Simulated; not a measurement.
# Au3Ca3Pb3, r2SCAN: a self-consistent calculation at fixed positions

Program: an electronic-structure code (development build), plane waves with its own PAW datasets. The cell is a known structure type with other elements put in, then strained and with its atoms displaced. It was generated, and needn't be a real material.

## Input

Lengths are in Å, energies in eV and positions fractional. Keys for the starting density, mixing and convergence are left out.

```yaml
crystal:
  lattice:
    - [7.83082, -0.219076, 0.0291]
    - [-4.105135, 7.302479, 0.114139]
    - [0.014404, 0.073551, 3.989639]
  atoms:
    - { symbol: Au, position: [0.314895, 0.661594, 0.04514] }
    - { symbol: Au, position: [0.6586, 0.34742, 0.020791] }
    - { symbol: Ca, position: [0.620284, 0.059782, 0.506865] }
    - { symbol: Ca, position: [0.395994, 0.394983, 0.497999] }
    - { symbol: Ca, position: [0.986379, 0.598902, 0.486288] }
    - { symbol: Pb, position: [0.248051, 0.00962, 0.924978] }
    - { symbol: Pb, position: [0.725904, 0.702633, 0.982872] }
    - { symbol: Pb, position: [0.983099, 0.219853, 0.927426] }
    - { symbol: Au, position: [0.984363, 0.00937, 0.527875] }
kpoints:
  mp_grid: { grid: [3, 3, 5], shift: [0.0, 0.5, 0.0] }
magnetization:
  spin_polarized: false
scf:
  occupations: { method: fermi_dirac, width: 0.0885 }
  lower_state_search: "off"
hamiltonian:
  pseudopotentials: { kind: paw }
  xc: r2scan
basis:
  ecutwfc: 500
```

## Result

- Free energy: -80721.6320 eV per cell, -8969.0702 eV per atom (its zero depends on the PAW datasets)
- Energy extrapolated to zero smearing: -80721.5751 eV per cell
- Valence electrons: 129
- k-points at the start of the run: 23
- Spin: not polarised

Electrons near each atom are the smooth valence density's integral over a sphere (radii in Å: Au 1.40, Ca 1.40, Pb 1.40). The spheres may overlap, only waves up to 11 Å⁻¹ are summed, and the values aren't ionic charges.

| Atom | Electrons |
|---|---|
| Au 1 | 17.80 |
| Au 2 | 17.97 |
| Ca 3 | 8.45 |
| Ca 4 | 8.46 |
| Ca 5 | 8.43 |
| Pb 6 | 12.15 |
| Pb 7 | 12.14 |
| Pb 8 | 12.29 |
| Au 9 | 18.15 |

Long-wave Fourier components of the smooth valence density, as its integral over the cell times exp(-iG·r), in electrons:

| h k l | d, Å | Re | Im |
|---|---|---|---|
| 0 1 0 | 7.181 | 3.29 | -5.02 |
| 1 -1 0 | 7.032 | 8.76 | -3.38 |
| 1 0 0 | 6.717 | 6.80 | 2.89 |
| 1 -2 0 | 4.186 | 20.1 | 2.37 |
| 1 1 0 | 3.988 | 29.6 | -4.42 |
| 0 0 1 | 3.988 | 20.2 | 5.74 |
| 2 -1 0 | 3.911 | 24.6 | 12.2 |
| 0 2 0 | 3.591 | 4.22 | -14.5 |
| 0 1 1 | 3.542 | -11.1 | 14.0 |
| 2 -2 0 | 3.516 | 1.32 | 0.42 |
| 1 -1 -1 | 3.484 | -12.0 | -9.77 |
| 1 0 1 | 3.467 | -15.0 | 6.31 |
| 1 -1 1 | 3.454 | -10.2 | 3.52 |
| 0 1 -1 | 3.433 | -21.6 | -6.83 |

This state isn't known to be the ground state.
